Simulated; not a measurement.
# Mn2F4, r2SCAN0: a self-consistent calculation at fixed positions

Program: an electronic-structure code (development build), plane waves with its own PAW datasets. The cell is a known structure type with other elements put in, at an estimated volume. It was generated, and needn't be a real material.

## Input

Lengths are in Å, energies in eV and positions fractional. Keys for the starting density, mixing and convergence are left out.

```yaml
crystal:
  lattice:
    - [4.582894, 0.0, 0.0]
    - [0.0, 4.582894, 0.0]
    - [0.0, 0.0, 3.053055]
  atoms:
    - { symbol: Mn, position: [0.0, 0.0, 0.0], spin: 4.5 }
    - { symbol: Mn, position: [0.5, 0.5, 0.5], spin: -4.5 }
    - { symbol: F, position: [0.3035, 0.3035, 0.0] }
    - { symbol: F, position: [0.1965, 0.8035, 0.5] }
    - { symbol: F, position: [0.6965, 0.6965, 0.0] }
    - { symbol: F, position: [0.8035, 0.1965, 0.5] }
kpoints:
  mp_grid: { grid: [2, 2, 4], shift: [0, 0, 0] }
magnetization:
  spin_polarized: true
scf:
  occupations: { method: gaussian, width: 0.0529 }
hamiltonian:
  pseudopotentials: { kind: paw }
  xc: r2scan0
basis:
  ecutwfc: 500
```

## Result

The hybrid ran on the mesh above. Its free energy and density were then corrected to a 4×4×6 mesh, by adding the change that an r2SCAN run showed between the two meshes.

- Free energy: -11048.8506 eV per cell, -1841.4751 eV per atom (its zero depends on the PAW datasets)
- Valence electrons: 58
- k-points at the start of the run: 9
- Spin: collinear
- Total spin moment of the cell: about 0.0 μB

Electrons near each atom are the smooth valence density's integral over a sphere (radii in Å: Mn 1.40, F 0.96). The spheres may overlap, only waves up to 11 Å⁻¹ are summed, and the values aren't ionic charges. The spin moments are the program's own, from other spheres that don't overlap.

| Atom | Electrons | Spin moment, μB |
|---|---|---|
| Mn 1 | 14.86 | 4.12 |
| Mn 2 | 14.86 | -4.12 |
| F 3 | 6.87 | -0.04 |
| F 4 | 6.87 | 0.04 |
| F 5 | 6.87 | -0.04 |
| F 6 | 6.87 | 0.04 |

Long-wave Fourier components of the smooth valence density, as its integral over the cell times exp(-iG·r), in electrons:

| h k l | d, Å | Re | Im |
|---|---|---|---|
| 1 1 0 | 3.241 | 24.1 | 0.00 |
| 1 -1 0 | 3.241 | 24.1 | 0.00 |
| 0 1 1 | 2.541 | 12.1 | 0.00 |
| 0 1 -1 | 2.541 | 12.1 | 0.00 |
| 1 0 1 | 2.541 | 12.1 | 0.00 |
| 1 0 -1 | 2.541 | 12.1 | 0.00 |
| 0 2 0 | 2.291 | 2.97 | 0.00 |
| 2 0 0 | 2.291 | 2.97 | 0.00 |
| 1 1 1 | 2.222 | -16.0 | 0.00 |
| 1 1 -1 | 2.222 | -16.0 | 0.00 |
| 1 -1 1 | 2.222 | 16.0 | 0.00 |
| 1 -1 -1 | 2.222 | 16.0 | 0.00 |
| 1 2 0 | 2.050 | 9.77 | 0.00 |
| 1 -2 0 | 2.050 | -9.77 | 0.00 |

This state isn't known to be the ground state.
